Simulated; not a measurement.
# K4Pb2Be2, PBE: a self-consistent calculation at fixed positions

Program: an electronic-structure code (development build), plane waves with its own PAW datasets. The cell is a known structure type with other elements put in, at an estimated volume. It was generated, and needn't be a real material.

## Input

Lengths are in Å, energies in eV and positions fractional. Keys for the starting density, mixing and convergence are left out.

```yaml
crystal:
  lattice:
    - [-6.20061, 0.0, 0.0]
    - [0.0, -4.12958, 5.259189]
    - [0.0, 4.12958, 5.259189]
  atoms:
    - { symbol: K, position: [0.75, 0.3213, 0.0147] }
    - { symbol: K, position: [0.25, 0.0147, 0.3213] }
    - { symbol: K, position: [0.75, 0.9547, 0.6869] }
    - { symbol: K, position: [0.25, 0.6869, 0.9547] }
    - { symbol: Pb, position: [0.75, 0.7719, 0.2281] }
    - { symbol: Pb, position: [0.25, 0.2281, 0.7719] }
    - { symbol: Be, position: [0.0, 0.4907, 0.4907] }
    - { symbol: Be, position: [0.5, 0.4907, 0.4907] }
kpoints:
  mp_grid: { grid: [3, 3, 3], shift: [0.5, 0.0, 0.0] }
magnetization:
  spin_polarized: false
scf:
  occupations: { method: cold, width: 0.0409 }
  lower_state_search: "off"
hamiltonian:
  pseudopotentials: { kind: paw }
  xc: pbe
basis:
  ecutwfc: 420
```

## Result

- Free energy: -30147.6996 eV per cell, -3768.4624 eV per atom (its zero depends on the PAW datasets)
- Energy extrapolated to zero smearing: -30147.6996 eV per cell
- Valence electrons: 68
- k-points at the start of the run: 8
- Spin: not polarised

Electrons near each atom are the smooth valence density's integral over a sphere (radii in Å: K 1.40, Pb 1.40, Be 1.31). The spheres may overlap, only waves up to 11 Å⁻¹ are summed, and the values aren't ionic charges.

| Atom | Electrons |
|---|---|
| K 1 | 7.85 |
| K 2 | 7.85 |
| K 3 | 7.85 |
| K 4 | 7.85 |
| Pb 5 | 12.11 |
| Pb 6 | 12.11 |
| Be 7 | 1.29 |
| Be 8 | 1.29 |

Long-wave Fourier components of the smooth valence density, as its integral over the cell times exp(-iG·r), in electrons:

| h k l | d, Å | Re | Im |
|---|---|---|---|
| 0 0 1 | 6.496 | 8.92 | 1.41 |
| 0 1 0 | 6.496 | 8.92 | 1.41 |
| 0 1 1 | 5.259 | 8.96 | -0.83 |
| 1 0 1 | 4.485 | 11.1 | 0.55 |
| 1 0 -1 | 4.485 | -11.1 | 0.55 |
| 1 1 0 | 4.485 | -11.1 | -0.55 |
| 1 -1 0 | 4.485 | 11.1 | -0.55 |
| 0 1 -1 | 4.130 | -23.1 | 0.00 |
| 1 1 -1 | 3.437 | 17.1 | 0.00 |
| 1 -1 1 | 3.437 | -17.1 | 0.00 |
| 0 0 2 | 3.248 | -11.7 | 2.40 |
| 0 2 0 | 3.248 | -11.7 | 2.40 |
| 0 1 2 | 3.227 | -11.9 | -1.67 |
| 0 2 1 | 3.227 | -11.9 | -1.67 |

This state isn't known to be the ground state.
